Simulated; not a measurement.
# CrI4F2, r2SCAN: a self-consistent calculation at fixed positions

Program: an electronic-structure code (development build), plane waves with its own PAW datasets. The system is an isolated atom, molecule or cluster in a periodic box.

## Input

Lengths are in Å, energies in eV and positions fractional. Keys for the starting density, mixing and convergence are left out.

```yaml
crystal:
  lattice:
    - [12.439324, 0.0, 0.0]
    - [0.0, 12.191245, 0.0]
    - [0.0, 0.0, 10.870038]
  atoms:
    - { symbol: Cr, position: [0.508597063, 0.487099487, 0.502310574] }
    - { symbol: I, position: [0.393076906, 0.701955586, 0.508753752] }
    - { symbol: I, position: [0.292100473, 0.419910943, 0.53922222] }
    - { symbol: I, position: [0.596357319, 0.298044414, 0.504300315] }
    - { symbol: I, position: [0.707899527, 0.604223457, 0.456508475] }
    - { symbol: F, position: [0.516399027, 0.524364225, 0.665729537] }
    - { symbol: F, position: [0.474025887, 0.494038377, 0.334270463] }
kpoints:
  mp_grid: { grid: [1, 1, 1], shift: [0.0, 0.0, 0.0] }
magnetization:
  spin_polarized: false
scf:
  occupations: { method: fermi_dirac, width: 0.0265 }
  lower_state_search: "off"
hamiltonian:
  pseudopotentials: { kind: paw }
  xc: r2scan
total_charge: -1
basis:
  ecutwfc: 500
```

## Result

- Free energy: -35116.4367 eV per cell, -5016.6338 eV per atom (its zero depends on the PAW datasets)
- Energy extrapolated to zero smearing: -35116.4006 eV per cell
- Valence electrons: 97
- k-points at the start of the run: 1
- Spin: not polarised

Electrons near each atom are the smooth valence density's integral over a sphere (radii in Å: Cr 1.40, I 1.40, F 0.96). The spheres may overlap, only waves up to 11 Å⁻¹ are summed, and the values aren't ionic charges.

| Atom | Electrons |
|---|---|
| Cr 1 | 13.50 |
| I 2 | 15.01 |
| I 3 | 15.02 |
| I 4 | 15.09 |
| I 5 | 15.02 |
| F 6 | 6.66 |
| F 7 | 6.65 |

Long-wave Fourier components of the smooth valence density, as its integral over the cell times exp(-iG·r), in electrons:

| h k l | d, Å | Re | Im |
|---|---|---|---|
| 1 0 0 | 12.439 | -62.5 | -0.62 |
| 0 1 0 | 12.191 | -64.7 | 1.96 |
| 0 0 1 | 10.870 | -84.6 | 1.08 |
| 1 1 0 | 8.707 | 42.3 | 1.47 |
| 1 -1 0 | 8.707 | 39.8 | 0.96 |
| 1 0 1 | 8.185 | 59.5 | -0.69 |
| 1 0 -1 | 8.185 | 46.4 | 1.59 |
| 0 1 1 | 8.113 | 57.3 | -1.76 |
| 0 1 -1 | 8.113 | 51.5 | -0.82 |
| 1 1 1 | 6.796 | -39.1 | 0.10 |
| 1 1 -1 | 6.796 | -30.0 | -3.47 |
| 1 -1 1 | 6.796 | -36.0 | -1.20 |
| 1 -1 -1 | 6.796 | -25.9 | 0.61 |
| 2 0 0 | 6.220 | 7.89 | 0.11 |

This state isn't known to be the ground state.
